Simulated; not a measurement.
# La2O6Mn2, r2SCAN +U: a self-consistent calculation at fixed positions

Program: an electronic-structure code (development build), plane waves with its own PAW datasets. The cell matches entry 1542145 of the Crystallography Open Database, at 0.982 times its volume per atom.

## Input

Lengths are in Å, energies in eV and positions fractional. Keys for the starting density, mixing and convergence are left out.

```yaml
crystal:
  lattice:
    - [7.71272988, 0.0, 0.0]
    - [0.0, 3.85636494, 0.0]
    - [0.0, 0.0, 3.85636494]
  atoms:
    - { symbol: La, position: [0.0, 0.0, 0.0] }
    - { symbol: La, position: [0.5, 0.0, 0.0] }
    - { symbol: O, position: [0.25, 0.5, 0.0] }
    - { symbol: O, position: [0.75, 0.5, 0.0] }
    - { symbol: O, position: [0.0, 0.5, 0.5] }
    - { symbol: O, position: [0.5, 0.5, 0.5] }
    - { symbol: O, position: [0.25, 0.0, 0.5] }
    - { symbol: O, position: [0.75, 0.0, 0.5] }
    - { symbol: Mn, position: [0.25, 0.5, 0.5] }
    - { symbol: Mn, position: [0.75, 0.5, 0.5] }
kpoints:
  mp_grid: { grid: [3, 5, 5], shift: [0.0, 0.0, 0.0] }
magnetization:
  spin_polarized: true
scf:
  occupations: { method: fermi_dirac, width: 0.0196 }
hamiltonian:
  pseudopotentials: { kind: paw }
  xc: r2scan
  hubbard:
    projectors: all-electron-ortho-atomic
    sites: [{ species: Mn, l: d, u_eff: 5.38 }]
basis:
  ecutwfc: 500
```

## Result

- Free energy: -23757.9717 eV per cell, -2375.7972 eV per atom (its zero depends on the PAW datasets)
- Energy extrapolated to zero smearing: -23757.9708 eV per cell
- Valence electrons: 88
- k-points at the start of the run: 12
- Spin: collinear
- Total spin moment of the cell: about 8.0 μB

Electrons near each atom are the smooth valence density's integral over a sphere (radii in Å: La 1.40, O 0.95, Mn 1.40). The spheres may overlap, only waves up to 11 Å⁻¹ are summed, and the values aren't ionic charges. The spin moments are the program's own, from other spheres that don't overlap.

| Atom | Electrons | Spin moment, μB |
|---|---|---|
| La 1 | 8.08 | 0.01 |
| La 2 | 8.08 | 0.01 |
| O 3 | 5.80 | -0.05 |
| O 4 | 5.80 | -0.05 |
| O 5 | 5.80 | -0.05 |
| O 6 | 5.80 | -0.05 |
| O 7 | 5.80 | -0.05 |
| O 8 | 5.80 | -0.05 |
| Mn 9 | 15.63 | 3.56 |
| Mn 10 | 15.63 | 3.56 |

Long-wave Fourier components of the smooth valence density, as its integral over the cell times exp(-iG·r), in electrons:

| h k l | d, Å | Re | Im |
|---|---|---|---|
| 0 0 1 | 3.856 | -22.2 | 0.00 |
| 0 1 0 | 3.856 | -22.2 | 0.00 |
| 2 0 0 | 3.856 | -22.2 | 0.00 |
| 0 1 1 | 2.727 | 17.5 | 0.00 |
| 0 1 -1 | 2.727 | 17.5 | 0.00 |
| 2 0 1 | 2.727 | 17.5 | 0.00 |
| 2 0 -1 | 2.727 | 17.5 | 0.00 |
| 2 1 0 | 2.727 | 17.5 | 0.00 |
| 2 -1 0 | 2.727 | 17.5 | 0.00 |
| 2 1 1 | 2.227 | 8.58 | 0.00 |
| 2 1 -1 | 2.227 | 8.58 | 0.00 |
| 2 -1 1 | 2.227 | 8.58 | 0.00 |
| 2 -1 -1 | 2.227 | 8.58 | 0.00 |
| 0 0 2 | 1.928 | 34.3 | 0.00 |

This state isn't known to be the ground state.
